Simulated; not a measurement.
# Lu2N6C3, r2SCAN: a self-consistent calculation at fixed positions

Program: an electronic-structure code (development build), plane waves with its own PAW datasets. The cell matches entry 4332821 of the Crystallography Open Database, at 0.983 times its volume per atom.

## Input

Lengths are in Å, energies in eV and positions fractional. Keys for the starting density, mixing and convergence are left out.

```yaml
crystal:
  lattice:
    - [3.118679, 1.800573, 4.86571]
    - [-3.118679, 1.800573, 4.86571]
    - [0.0, -3.601137, 4.86571]
  atoms:
    - { symbol: Lu, position: [0.1716, 0.1716, 0.1716] }
    - { symbol: Lu, position: [0.8284, 0.8284, 0.8284] }
    - { symbol: "N", position: [0.8193, 0.4075, 0.0093] }
    - { symbol: "N", position: [0.0093, 0.8193, 0.4075] }
    - { symbol: "N", position: [0.4075, 0.0093, 0.8193] }
    - { symbol: "N", position: [0.9907, 0.5925, 0.1807] }
    - { symbol: "N", position: [0.5925, 0.1807, 0.9907] }
    - { symbol: "N", position: [0.1807, 0.9907, 0.5925] }
    - { symbol: C, position: [0.2975, 0.0, 0.7025] }
    - { symbol: C, position: [0.7025, 0.2975, 0.0] }
    - { symbol: C, position: [0.0, 0.7025, 0.2975] }
kpoints:
  mp_grid: { grid: [4, 4, 4], shift: [0.0, 0.0, 0.0] }
magnetization:
  spin_polarized: false
scf:
  occupations: { method: fermi_dirac }
  lower_state_search: "off"
hamiltonian:
  pseudopotentials: { kind: paw }
  xc: r2scan
basis:
  ecutwfc: 500
```

## Result

- Free energy: -32560.5697 eV per cell, -2960.0518 eV per atom (its zero depends on the PAW datasets)
- Energy extrapolated to zero smearing: -32560.5697 eV per cell
- Valence electrons: 92
- k-points at the start of the run: 13
- Spin: not polarised

Electrons near each atom are the smooth valence density's integral over a sphere (radii in Å: Lu 1.40, N 1.02, C 1.06). The spheres may overlap, only waves up to 11 Å⁻¹ are summed, and the values aren't ionic charges.

| Atom | Electrons |
|---|---|
| Lu 1 | 23.02 |
| Lu 2 | 23.02 |
| N 3 | 5.47 |
| N 4 | 5.47 |
| N 5 | 5.47 |
| N 6 | 5.47 |
| N 7 | 5.47 |
| N 8 | 5.47 |
| C 9 | 5.35 |
| C 10 | 5.35 |
| C 11 | 5.35 |

Long-wave Fourier components of the smooth valence density, as the integral over the cell of the density times exp(-iG·r), in electrons:

| h k l | d, Å | Re | Im |
|---|---|---|---|
| 0 0 1 | 5.066 | 26.6 | 0.00 |
| 0 1 0 | 5.066 | 26.6 | 0.00 |
| 1 0 0 | 5.066 | 26.6 | 0.00 |
| 1 1 1 | 4.866 | -30.4 | 0.00 |
| 0 1 1 | 4.342 | -23.3 | 0.00 |
| 1 0 1 | 4.342 | -23.3 | 0.00 |
| 1 1 0 | 4.342 | -23.3 | 0.00 |
| 0 1 -1 | 3.119 | 22.8 | -20.3 |
| 1 0 -1 | 3.119 | 22.8 | 20.3 |
| 1 -1 0 | 3.119 | 22.8 | -20.3 |
| 1 1 2 | 3.024 | -10.1 | 0.00 |
| 1 2 1 | 3.024 | -10.1 | 0.00 |
| 2 1 1 | 3.024 | -10.1 | 0.00 |
| 1 1 -1 | 2.656 | 4.42 | 0.00 |

This state isn't known to be the ground state.
